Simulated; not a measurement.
# KBrO4, a composed functional: a self-consistent calculation at fixed positions

Program: an electronic-structure code (development build), plane waves with its own PAW datasets. The cell is a known structure type with other elements put in, at an estimated volume. It was generated, and needn't be a real material.

## Input

Lengths are in Å, energies in eV and positions fractional. Keys for the starting density, mixing and convergence are left out.

```yaml
crystal:
  lattice:
    - [0.0, 3.76077, 3.76077]
    - [3.76077, 0.0, 3.76077]
    - [3.76077, 3.76077, 0.0]
  atoms:
    - { symbol: K, position: [0.5, 0.5, 0.5] }
    - { symbol: Br, position: [0.0, 0.0, 0.0] }
    - { symbol: O, position: [0.127, 0.127, 0.127] }
    - { symbol: O, position: [0.619, 0.127, 0.127] }
    - { symbol: O, position: [0.127, 0.127, 0.619] }
    - { symbol: O, position: [0.127, 0.619, 0.127] }
kpoints:
  mp_grid: { grid: [4, 4, 4], shift: [0.0, 0.0, 0.0] }
magnetization:
  spin_polarized: false
scf:
  occupations: { method: fermi_dirac, width: 0.024 }
  lower_state_search: "off"
hamiltonian:
  pseudopotentials: { kind: paw }
  xc: { exchange: { pbe: 0.34, slater: 0.66 }, correlation: pbe }
basis:
  ecutwfc: 420
```

## Result

- Free energy: -6403.6751 eV per cell, -1067.2792 eV per atom (its zero depends on the PAW datasets)
- Energy extrapolated to zero smearing: -6403.6751 eV per cell
- Valence electrons: 40
- k-points at the start of the run: 8
- Spin: not polarised

Electrons near each atom are the smooth valence density's integral over a sphere (radii in Å: K 1.40, Br 1.40, O 0.95). The spheres may overlap, only waves up to 11 Å⁻¹ are summed, and the values aren't ionic charges.

| Atom | Electrons |
|---|---|
| K 1 | 7.77 |
| Br 2 | 9.23 |
| O 3 | 5.66 |
| O 4 | 5.66 |
| O 5 | 5.66 |
| O 6 | 5.66 |

Long-wave Fourier components of the smooth valence density, as the integral over the cell of the density times exp(-iG·r), in electrons:

| h k l | d, Å | Re | Im |
|---|---|---|---|
| 0 1 0 | 4.343 | 4.65 | -7.71 |
| 1 0 0 | 4.343 | 4.65 | -7.71 |
| 0 0 1 | 4.343 | 4.65 | -7.71 |
| 1 1 1 | 4.343 | 4.65 | 7.71 |
| 0 1 1 | 3.761 | 8.97 | 0.00 |
| 1 0 1 | 3.761 | 8.97 | 0.00 |
| 1 1 0 | 3.761 | 8.97 | 0.00 |
| 1 -1 0 | 2.659 | 6.13 | 0.00 |
| 0 1 -1 | 2.659 | 6.13 | 0.00 |
| 1 0 -1 | 2.659 | 6.13 | 0.00 |
| 1 1 2 | 2.659 | 6.13 | 0.00 |
| 1 2 1 | 2.659 | 6.13 | 0.00 |
| 2 1 1 | 2.659 | 6.13 | 0.00 |
| 1 -1 1 | 2.268 | -7.43 | 4.95 |

This state isn't known to be the ground state.
